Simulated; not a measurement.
# Na2, a composed functional: a self-consistent calculation at fixed positions

Program: an electronic-structure code (development build), plane waves with its own PAW datasets. The system is an isolated atom, molecule or cluster in a periodic box.

## Input

Lengths are in Å, energies in eV and positions fractional. Keys for the starting density, mixing and convergence are left out.

```yaml
crystal:
  lattice:
    - [12.585262, 0.0, 0.0]
    - [0.0, 12.695891, 0.0]
    - [0.0, 0.0, 10.851081]
  atoms:
    - { symbol: Na, position: [0.533286, 0.090892, 0.212735] }
    - { symbol: Na, position: [0.610626, 0.327185, 0.352917] }
kpoints:
  mp_grid: { grid: [1, 1, 1], shift: [0.0, 0.0, 0.0] }
magnetization:
  spin_polarized: false
scf:
  occupations: { method: fermi_dirac }
  lower_state_search: "off"
hamiltonian:
  pseudopotentials: { kind: paw }
  xc: { exchange: { slater: 0.22, rpbe: 0.78 }, correlation: pbesol }
basis:
  ecutwfc: 420
```

## Result

- Free energy: -2965.3987 eV per cell, -1482.6994 eV per atom (its zero depends on the PAW datasets)
- Energy extrapolated to zero smearing: -2965.3946 eV per cell
- Valence electrons: 18
- k-points at the start of the run: 1
- Spin: not polarised

Electrons near each atom are the smooth valence density's integral over a sphere (radii in Å: Na 1.40). The spheres may overlap, only waves up to 11 Å⁻¹ are summed, and the values aren't ionic charges.

| Atom | Electrons |
|---|---|
| Na 1 | 8.17 |
| Na 2 | 8.17 |

Long-wave Fourier components of the smooth valence density, as its integral over the cell times exp(-iG·r), in electrons:

| h k l | d, Å | Re | Im |
|---|---|---|---|
| 0 1 0 | 12.696 | 3.32 | -12.6 |
| 1 0 0 | 12.585 | -15.2 | 7.40 |
| 0 0 1 | 10.851 | -3.21 | -15.3 |
| 1 1 0 | 8.938 | 1.86 | 9.44 |
| 1 -1 0 | 8.938 | -9.74 | -11.3 |
| 0 1 1 | 8.249 | -6.67 | -0.34 |
| 0 1 -1 | 8.249 | 14.4 | 7.18 |
| 1 0 1 | 8.218 | 8.04 | 10.4 |
| 1 0 -1 | 8.218 | -4.01 | -16.0 |
| 1 1 1 | 6.899 | 2.52 | -1.07 |
| 1 1 -1 | 6.899 | -14.1 | -0.16 |
| 1 -1 1 | 6.899 | -9.97 | 13.0 |
| 1 -1 -1 | 6.899 | 8.63 | -4.75 |
| 0 2 0 | 6.348 | -1.51 | -0.86 |

This state isn't known to be the ground state.
